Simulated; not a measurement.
# ThCl6Cs2, r2SCAN: a self-consistent calculation at fixed positions

Program: an electronic-structure code (development build), plane waves with its own PAW datasets. The cell is strained, with displaced atoms. It was generated, and needn't be a real material.

## Input

Lengths are in Å, energies in eV and positions fractional. Keys for the starting density, mixing and convergence are left out.

```yaml
crystal:
  lattice:
    - [7.683153, -0.060496, 0.035007]
    - [-3.893967, 6.66141, -0.120351]
    - [0.027761, -0.094176, 6.261663]
  atoms:
    - { symbol: Th, position: [0.010724, 0.993018, 0.002233] }
    - { symbol: Cl, position: [0.196586, 0.840122, 0.300342] }
    - { symbol: Cl, position: [0.168131, 0.359365, 0.247264] }
    - { symbol: Cl, position: [0.649271, 0.825928, 0.272206] }
    - { symbol: Cl, position: [0.845944, 0.183909, 0.751828] }
    - { symbol: Cl, position: [0.338352, 0.178341, 0.741819] }
    - { symbol: Cl, position: [0.82067, 0.646623, 0.749524] }
    - { symbol: Cs, position: [0.337093, 0.668287, 0.734806] }
    - { symbol: Cs, position: [0.665881, 0.331378, 0.221676] }
kpoints:
  mp_grid: { grid: [3, 3, 3], shift: [0.0, 0.0, 0.0] }
magnetization:
  spin_polarized: false
scf:
  occupations: { method: fermi_dirac }
  lower_state_search: "off"
hamiltonian:
  pseudopotentials: { kind: paw }
  xc: r2scan
basis:
  ecutwfc: 500
```

## Result

- Free energy: -31138.9765 eV per cell, -3459.8863 eV per atom (its zero depends on the PAW datasets)
- Energy extrapolated to zero smearing: -31138.9765 eV per cell
- Valence electrons: 72
- k-points at the start of the run: 14
- Spin: not polarised

Electrons near each atom are the smooth valence density's integral over a sphere (radii in Å: Th 1.40, Cl 1.28, Cs 1.40). The spheres may overlap, only waves up to 11 Å⁻¹ are summed, and the values aren't ionic charges.

| Atom | Electrons |
|---|---|
| Th 1 | 8.30 |
| Cl 2 | 6.19 |
| Cl 3 | 6.20 |
| Cl 4 | 6.19 |
| Cl 5 | 6.20 |
| Cl 6 | 6.22 |
| Cl 7 | 6.22 |
| Cs 8 | 6.67 |
| Cs 9 | 6.67 |

Long-wave Fourier components of the smooth valence density, as its integral over the cell times exp(-iG·r), in electrons:

| h k l | d, Å | Re | Im |
|---|---|---|---|
| 1 -1 0 | 6.692 | 6.09 | 0.20 |
| 0 1 0 | 6.628 | 5.87 | 0.01 |
| 1 0 0 | 6.602 | 6.19 | -1.34 |
| 0 0 1 | 6.259 | 6.25 | 0.23 |
| 1 -1 1 | 4.624 | 8.18 | 0.35 |
| 0 1 -1 | 4.622 | 4.10 | -2.33 |
| 1 0 -1 | 4.560 | 7.28 | 0.78 |
| 1 0 1 | 4.525 | 5.74 | 3.08 |
| 1 -1 -1 | 4.520 | 5.72 | -2.28 |
| 0 1 1 | 4.483 | 6.05 | -3.54 |
| 1 -2 0 | 3.856 | 5.32 | -1.18 |
| 2 -1 0 | 3.841 | 5.24 | 0.58 |
| 1 1 0 | 3.805 | 4.98 | -2.53 |
| 2 -2 0 | 3.346 | -11.5 | -1.61 |

This state isn't known to be the ground state.
